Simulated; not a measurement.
# Y2Se6Ag2Ba2, PBE with spin-orbit coupling: a self-consistent calculation at fixed positions

Program: an electronic-structure code (development build), plane waves with its own PAW datasets. The cell matches entry 1509225 of the Crystallography Open Database, at 1.003 times its volume per atom.

## Input

Lengths are in Å, energies in eV and positions fractional. Keys for the starting density, mixing and convergence are left out.

```yaml
crystal:
  lattice:
    - [4.243502, 0.0, 0.0]
    - [2.121751, -7.022451, 0.0]
    - [0.0, 0.0, -10.647297]
  atoms:
    - { symbol: "Y", position: [0.0, 0.0, 0.0] }
    - { symbol: "Y", position: [0.0, 0.0, 0.5] }
    - { symbol: Se, position: [0.63717, 0.72566, 0.95087] }
    - { symbol: Se, position: [0.36283, 0.27434, 0.45087] }
    - { symbol: Se, position: [0.36283, 0.27434, 0.04913] }
    - { symbol: Se, position: [0.63717, 0.72566, 0.54913] }
    - { symbol: Ag, position: [0.53155, 0.9369, 0.75] }
    - { symbol: Ag, position: [0.46845, 0.0631, 0.25] }
    - { symbol: Se, position: [0.0787, 0.8426, 0.25] }
    - { symbol: Se, position: [0.9213, 0.1574, 0.75] }
    - { symbol: Ba, position: [0.24967, 0.50066, 0.75] }
    - { symbol: Ba, position: [0.75033, 0.49934, 0.25] }
kpoints:
  mp_grid: { grid: [5, 3, 2], shift: [0.0, 0.0, 0.0] }
magnetization:
  noncollinear: true
  spin_orbit: true
scf:
  occupations: { method: fermi_dirac }
hamiltonian:
  pseudopotentials: { kind: paw_fr }
  xc: pbe
basis:
  ecutwfc: 420
```

## Result

- Free energy: -67627.4168 eV per cell, -5635.6181 eV per atom (its zero depends on the PAW datasets)
- Energy extrapolated to zero smearing: -67627.4166 eV per cell
- Valence electrons: 176
- k-points at the start of the run: 16
- Spin: spinor wavefunctions, with every site's spin moment under 0.01 μB

Electrons near each atom are the smooth valence density's integral over a sphere (radii in Å: Y 1.40, Se 1.40, Ag 1.40, Ba 1.40). The spheres may overlap, only waves up to 11 Å⁻¹ are summed, and the values aren't ionic charges.

| Atom | Electrons |
|---|---|
| Y 1 | 8.77 |
| Y 2 | 8.77 |
| Se 3 | 15.10 |
| Se 4 | 15.10 |
| Se 5 | 15.10 |
| Se 6 | 15.10 |
| Ag 7 | 18.18 |
| Ag 8 | 18.18 |
| Se 9 | 15.19 |
| Se 10 | 15.19 |
| Ba 11 | 7.35 |
| Ba 12 | 7.35 |

Long-wave Fourier components of the smooth valence density, as its integral over the cell times exp(-iG·r), in electrons:

| h k l | d, Å | Re | Im |
|---|---|---|---|
| 0 1 0 | 7.022 | 42.2 | 0.00 |
| 0 1 1 | 5.862 | -6.36 | 0.00 |
| 0 1 -1 | 5.862 | 6.36 | 0.00 |
| 0 0 2 | 5.324 | -12.1 | 0.00 |
| 0 1 2 | 4.242 | -23.7 | 0.00 |
| 0 1 -2 | 4.242 | -23.7 | 0.00 |
| 1 0 0 | 4.062 | -26.5 | 0.00 |
| 1 1 0 | 4.062 | -26.5 | 0.00 |
| 1 0 1 | 3.795 | -19.4 | 0.00 |
| 1 0 -1 | 3.795 | 19.4 | 0.00 |
| 1 1 1 | 3.795 | 19.4 | 0.00 |
| 1 1 -1 | 3.795 | -19.4 | 0.00 |
| 0 2 0 | 3.511 | -14.7 | 0.00 |
| 0 2 1 | 3.335 | 6.53 | 0.00 |

This state isn't known to be the ground state.
